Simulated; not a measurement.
# O4Cl2Cd2Bi2, a composed functional: a self-consistent calculation at fixed positions

Program: an electronic-structure code (development build), plane waves with its own PAW datasets. The cell is a known structure type with other elements put in, at an estimated volume, with no exact symmetry. It was generated, and needn't be a real material.

## Input

Lengths are in Å, energies in eV and positions fractional. Keys for the starting density, mixing and convergence are left out.

```yaml
crystal:
  lattice:
    - [7.65155359, 0.01231495, 0.00991437]
    - [0.00671886, 4.18102375, -0.00360828]
    - [-1.21347829, -0.00713953, 5.99721767]
  atoms:
    - { symbol: O, position: [0.861314, 0.2504, 0.501062] }
    - { symbol: O, position: [0.130056, 0.761535, 0.494263] }
    - { symbol: O, position: [0.42066, 0.293077, 0.570446] }
    - { symbol: O, position: [0.607376, 0.735768, 0.440473] }
    - { symbol: Cl, position: [0.822346, 0.727754, 0.03162] }
    - { symbol: Cl, position: [0.147421, 0.27706, 0.939147] }
    - { symbol: Cd, position: [0.908308, 0.701867, 0.661431] }
    - { symbol: Cd, position: [0.074858, 0.270062, 0.319736] }
    - { symbol: Bi, position: [0.595758, 0.220139, 0.304996] }
    - { symbol: Bi, position: [0.401938, 0.757546, 0.690196] }
kpoints:
  mp_grid: { grid: [3, 4, 3], shift: [0.0, 0.5, 0.0] }
magnetization:
  spin_polarized: false
scf:
  occupations: { method: cold, width: 0.0566 }
  lower_state_search: "off"
hamiltonian:
  pseudopotentials: { kind: paw }
  xc: { exchange: { rpbe: 0.73, pbe: 0.27 }, correlation: pbesol }
basis:
  ecutwfc: 420
```

## Result

- Free energy: -45839.7801 eV per cell, -4583.9780 eV per atom (its zero depends on the PAW datasets)
- Energy extrapolated to zero smearing: -45839.7801 eV per cell
- Valence electrons: 108
- k-points at the start of the run: 18
- Spin: not polarised

Electrons near each atom are the smooth valence density's integral over a sphere (radii in Å: O 0.95, Cl 1.28, Cd 1.40, Bi 1.40). The spheres may overlap, only waves up to 11 Å⁻¹ are summed, and the values aren't ionic charges.

| Atom | Electrons |
|---|---|
| O 1 | 5.67 |
| O 2 | 5.63 |
| O 3 | 5.67 |
| O 4 | 5.65 |
| Cl 5 | 6.24 |
| Cl 6 | 6.24 |
| Cd 7 | 18.77 |
| Cd 8 | 18.66 |
| Bi 9 | 12.75 |
| Bi 10 | 12.75 |

Long-wave Fourier components of the smooth valence density, as its integral over the cell times exp(-iG·r), in electrons:

| h k l | d, Å | Re | Im |
|---|---|---|---|
| 1 0 0 | 7.502 | 15.2 | 3.24 |
| 0 0 1 | 5.999 | -35.9 | 0.13 |
| 1 0 -1 | 5.213 | -3.08 | -0.37 |
| 1 0 1 | 4.291 | 0.43 | -2.85 |
| 0 1 0 | 4.181 | -7.37 | -0.24 |
| 2 0 0 | 3.751 | 20.3 | 0.15 |
| 1 1 0 | 3.656 | -15.6 | -2.17 |
| 1 -1 0 | 3.648 | 3.23 | 0.70 |
| 2 0 -1 | 3.506 | 24.7 | 0.17 |
| 0 1 -1 | 3.433 | 37.4 | 2.15 |
| 0 1 1 | 3.427 | -32.7 | -5.23 |
| 1 1 -1 | 3.267 | 2.05 | 0.51 |
| 1 -1 -1 | 3.256 | -6.46 | 1.57 |
| 0 0 2 | 2.999 | -5.39 | -1.17 |

This state isn't known to be the ground state.
